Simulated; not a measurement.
# BaF3N, r2SCAN: a self-consistent calculation at fixed positions

Program: an electronic-structure code (development build), plane waves with its own PAW datasets. The cell is a known structure type with other elements put in, then strained and with its atoms displaced. It was generated, and needn't be a real material.

## Input

Lengths are in Å, energies in eV and positions fractional. Keys for the starting density, mixing and convergence are left out.

```yaml
crystal:
  lattice:
    - [4.210386, 0.009614, -0.028159]
    - [0.009614, 4.086952, 0.008739]
    - [-0.028159, 0.008739, 4.092477]
  atoms:
    - { symbol: Ba, position: [0.518433, 0.48898, 0.519889] }
    - { symbol: F, position: [0.467153, 0.003247, 0.989957] }
    - { symbol: F, position: [0.99359, 0.507748, 0.989903] }
    - { symbol: F, position: [0.985348, 0.020461, 0.520179] }
    - { symbol: "N", position: [0.02436, 0.997466, 0.995266] }
kpoints:
  mp_grid: { grid: [4, 5, 5], shift: [0.0, 0.5, 0.5] }
magnetization:
  spin_polarized: false
scf:
  occupations: { method: fermi_dirac }
  lower_state_search: "off"
hamiltonian:
  pseudopotentials: { kind: paw }
  xc: r2scan
basis:
  ecutwfc: 500
```

## Result

- Free energy: -8776.6066 eV per cell, -1755.3213 eV per atom (its zero depends on the PAW datasets)
- Energy extrapolated to zero smearing: -8776.5541 eV per cell
- Valence electrons: 36
- k-points at the start of the run: 51
- Spin: not polarised

Electrons near each atom are the smooth valence density's integral over a sphere (radii in Å: Ba 1.40, F 0.96, N 1.02). The spheres may overlap, only waves up to 11 Å⁻¹ are summed, and the values aren't ionic charges.

| Atom | Electrons |
|---|---|
| Ba 1 | 7.28 |
| F 2 | 6.65 |
| F 3 | 6.64 |
| F 4 | 6.64 |
| N 5 | 4.18 |

Long-wave Fourier components of the smooth valence density, as its integral over the cell times exp(-iG·r), in electrons:

| h k l | d, Å | Re | Im |
|---|---|---|---|
| 1 0 0 | 4.210 | 4.90 | -0.37 |
| 0 0 1 | 4.092 | 4.86 | 2.32 |
| 0 1 0 | 4.087 | 4.76 | -0.94 |
| 1 0 -1 | 2.954 | 1.15 | -2.55 |
| 1 1 0 | 2.939 | 1.03 | -1.70 |
| 1 -1 0 | 2.926 | 0.87 | -1.58 |
| 1 0 1 | 2.915 | 0.98 | -1.83 |
| 0 1 1 | 2.898 | 1.01 | 1.44 |
| 0 1 -1 | 2.885 | 0.79 | 0.76 |
| 1 1 -1 | 2.395 | -13.7 | -1.18 |
| 1 -1 -1 | 2.394 | -13.4 | -2.81 |
| 1 1 1 | 2.380 | -13.4 | -0.58 |
| 1 -1 1 | 2.366 | -13.2 | -2.23 |
| 2 0 0 | 2.105 | 15.3 | 1.91 |

This state isn't known to be the ground state.
